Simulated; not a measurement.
# AlNTa3, PBE: a self-consistent calculation at fixed positions

Program: an electronic-structure code (development build), plane waves with its own PAW datasets. The cell is a known structure type with other elements put in, at an estimated volume. It was generated, and needn't be a real material.

## Input

Lengths are in Å, energies in eV and positions fractional. Keys for the starting density, mixing and convergence are left out.

```yaml
crystal:
  lattice:
    - [4.138777, 0.0, 0.0]
    - [0.0, 4.138777, 0.0]
    - [0.0, 0.0, 4.138777]
  atoms:
    - { symbol: Al, position: [0.0, 0.0, 0.0] }
    - { symbol: "N", position: [0.5, 0.5, 0.5] }
    - { symbol: Ta, position: [0.5, 0.5, 0.0] }
    - { symbol: Ta, position: [0.0, 0.5, 0.5] }
    - { symbol: Ta, position: [0.5, 0.0, 0.5] }
kpoints:
  mp_grid: { grid: [4, 4, 4], shift: [0.5, 0.5, 0.5] }
magnetization:
  spin_polarized: false
scf:
  occupations: { method: fermi_dirac }
  lower_state_search: "off"
hamiltonian:
  pseudopotentials: { kind: paw }
  xc: pbe
basis:
  ecutwfc: 420
```

## Result

- Free energy: -30720.0226 eV per cell, -6144.0045 eV per atom (its zero depends on the PAW datasets)
- Energy extrapolated to zero smearing: -30719.9475 eV per cell
- Valence electrons: 47
- k-points at the start of the run: 4
- Spin: not polarised

Electrons near each atom are the smooth valence density's integral over a sphere (radii in Å: Al 1.40, N 1.02, Ta 1.40). The spheres may overlap, only waves up to 11 Å⁻¹ are summed, and the values aren't ionic charges.

| Atom | Electrons |
|---|---|
| Al 1 | 2.35 |
| N 2 | 5.42 |
| Ta 3 | 11.67 |
| Ta 4 | 11.67 |
| Ta 5 | 11.67 |

Long-wave Fourier components of the smooth valence density, as its integral over the cell times exp(-iG·r), in electrons:

| h k l | d, Å | Re | Im |
|---|---|---|---|
| 0 0 1 | 4.139 | -11.6 | 0.00 |
| 0 1 0 | 4.139 | -11.6 | 0.00 |
| 1 0 0 | 4.139 | -11.6 | 0.00 |
| 0 1 1 | 2.927 | -2.63 | 0.00 |
| 0 1 -1 | 2.927 | -2.63 | 0.00 |
| 1 0 1 | 2.927 | -2.63 | 0.00 |
| 1 0 -1 | 2.927 | -2.63 | 0.00 |
| 1 1 0 | 2.927 | -2.63 | 0.00 |
| 1 -1 0 | 2.927 | -2.63 | 0.00 |
| 1 1 1 | 2.389 | 11.7 | 0.00 |
| 1 1 -1 | 2.389 | 11.7 | 0.00 |
| 1 -1 1 | 2.389 | 11.7 | 0.00 |
| 1 -1 -1 | 2.389 | 11.7 | 0.00 |
| 0 0 2 | 2.069 | 13.2 | 0.00 |

This state isn't known to be the ground state.
